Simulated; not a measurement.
# TbAl2Si2, PBE: a self-consistent calculation at fixed positions

Program: an electronic-structure code (development build), plane waves with its own PAW datasets. The cell is disordered. It was generated, and needn't be a real material.

## Input

Lengths are in Å, energies in eV and positions fractional. Keys for the starting density, mixing and convergence are left out.

```yaml
crystal:
  lattice:
    - [3.912571, -0.467506, 0.811621]
    - [0.419973, 5.106434, -1.137514]
    - [-0.463087, -0.898129, 5.345635]
  atoms:
    - { symbol: Tb, position: [0.397993, 0.873332, 0.565952] }
    - { symbol: Al, position: [0.013953, 0.355971, 4.5e-05] }
    - { symbol: Al, position: [0.858459, 0.363373, 0.512708] }
    - { symbol: Si, position: [0.554999, 0.643052, 0.966166] }
    - { symbol: Si, position: [0.058039, 0.936113, 0.117454] }
kpoints:
  mp_grid: { grid: [5, 4, 4], shift: [0.0, 0.0, 0.5] }
magnetization:
  spin_polarized: false
scf:
  occupations: { method: fermi_dirac }
  lower_state_search: "off"
hamiltonian:
  pseudopotentials: { kind: paw }
  xc: pbe
basis:
  ecutwfc: 420
```

## Result

- Free energy: -12285.7537 eV per cell, -2457.1507 eV per atom (its zero depends on the PAW datasets)
- Energy extrapolated to zero smearing: -12285.3363 eV per cell
- Valence electrons: 33
- k-points at the start of the run: 40
- Spin: not polarised

Electrons near each atom are the smooth valence density's integral over a sphere (radii in Å: Tb 1.40, Al 1.40, Si 1.40). The spheres may overlap, only waves up to 11 Å⁻¹ are summed, and the values aren't ionic charges.

| Atom | Electrons |
|---|---|
| Tb 1 | 16.88 |
| Al 2 | 2.13 |
| Al 3 | 2.07 |
| Si 4 | 3.47 |
| Si 5 | 3.39 |

Long-wave Fourier components of the smooth valence density, as its integral over the cell times exp(-iG·r), in electrons:

| h k l | d, Å | Re | Im |
|---|---|---|---|
| 0 0 1 | 4.999 | -9.72 | 5.15 |
| 0 1 0 | 4.852 | 9.33 | 11.3 |
| 0 1 -1 | 4.401 | -5.22 | -9.60 |
| 1 0 0 | 3.985 | -9.28 | -7.60 |
| 1 0 1 | 3.304 | 11.6 | 1.17 |
| 1 -1 1 | 3.161 | 11.5 | -6.38 |
| 1 -1 0 | 3.126 | -10.8 | 2.12 |
| 1 1 0 | 3.034 | -0.34 | -13.6 |
| 0 1 1 | 2.970 | -10.5 | -4.05 |
| 1 0 -1 | 2.957 | 5.91 | 10.5 |
| 1 1 -1 | 2.783 | -2.72 | 10.3 |
| 0 1 -2 | 2.665 | -1.13 | 11.4 |
| 0 2 -1 | 2.598 | 4.13 | -9.27 |
| 0 0 2 | 2.499 | 7.34 | -7.58 |

This state isn't known to be the ground state.
